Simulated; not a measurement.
# In3Rh3Sm3, PBE: a self-consistent calculation at fixed positions

Program: an electronic-structure code (development build), plane waves with its own PAW datasets. The cell is strained, with displaced atoms. It was generated, and needn't be a real material.

## Input

Lengths are in Å, energies in eV and positions fractional. Keys for the starting density, mixing and convergence are left out.

```yaml
crystal:
  lattice:
    - [3.882168, 6.42809, -0.005218]
    - [-3.883223, 6.428699, -0.083189]
    - [0.041276, -0.02702, 4.014995]
  atoms:
    - { symbol: In, position: [0.752926, 0.241681, 0.968754] }
    - { symbol: In, position: [0.248251, 0.991173, 0.019068] }
    - { symbol: In, position: [0.998039, 0.749464, 0.023378] }
    - { symbol: Rh, position: [0.021853, 0.008104, 0.460265] }
    - { symbol: Rh, position: [0.346919, 0.314563, 0.027954] }
    - { symbol: Rh, position: [0.663834, 0.689574, 0.994038] }
    - { symbol: Sm, position: [0.372341, 0.599317, 0.518377] }
    - { symbol: Sm, position: [0.577362, 0.986509, 0.515207] }
    - { symbol: Sm, position: [0.998363, 0.416019, 0.455351] }
kpoints:
  mp_grid: { grid: [3, 3, 5], shift: [0.5, 0.5, 0.5] }
magnetization:
  spin_polarized: false
scf:
  occupations: { method: fermi_dirac }
  lower_state_search: "off"
hamiltonian:
  pseudopotentials: { kind: paw }
  xc: pbe
basis:
  ecutwfc: 420
```

## Result

- Free energy: -60727.7529 eV per cell, -6747.5281 eV per atom (its zero depends on the PAW datasets)
- Energy extrapolated to zero smearing: -60726.5811 eV per cell
- Valence electrons: 138
- k-points at the start of the run: 23
- Spin: not polarised

Electrons near each atom are the smooth valence density's integral over a sphere (radii in Å: In 1.40, Rh 1.40, Sm 1.40). The spheres may overlap, only waves up to 11 Å⁻¹ are summed, and the values aren't ionic charges.

| Atom | Electrons |
|---|---|
| In 1 | 11.52 |
| In 2 | 11.75 |
| In 3 | 11.63 |
| Rh 4 | 16.42 |
| Rh 5 | 16.22 |
| Rh 6 | 16.22 |
| Sm 7 | 13.73 |
| Sm 8 | 13.77 |
| Sm 9 | 13.73 |

Long-wave Fourier components of the smooth valence density, as its integral over the cell times exp(-iG·r), in electrons:

| h k l | d, Å | Re | Im |
|---|---|---|---|
| 1 0 0 | 6.646 | 2.29 | -4.74 |
| 0 1 0 | 6.646 | 6.24 | 2.31 |
| 1 1 0 | 6.428 | -1.28 | -0.89 |
| 0 0 1 | 4.014 | 8.68 | -6.46 |
| 1 -1 0 | 3.882 | 11.7 | 2.35 |
| 2 1 0 | 3.752 | 19.5 | -11.1 |
| 1 2 0 | 3.752 | 15.4 | -5.64 |
| 0 1 -1 | 3.474 | -3.93 | 0.53 |
| 1 0 1 | 3.452 | -14.6 | -3.01 |
| 1 1 -1 | 3.426 | -8.45 | 0.14 |
| 1 0 -1 | 3.420 | -5.04 | 12.0 |
| 0 1 1 | 3.400 | -7.19 | -1.20 |
| 1 1 1 | 3.384 | -8.78 | 4.26 |
| 2 0 0 | 3.323 | 8.02 | -0.38 |

This state isn't known to be the ground state.
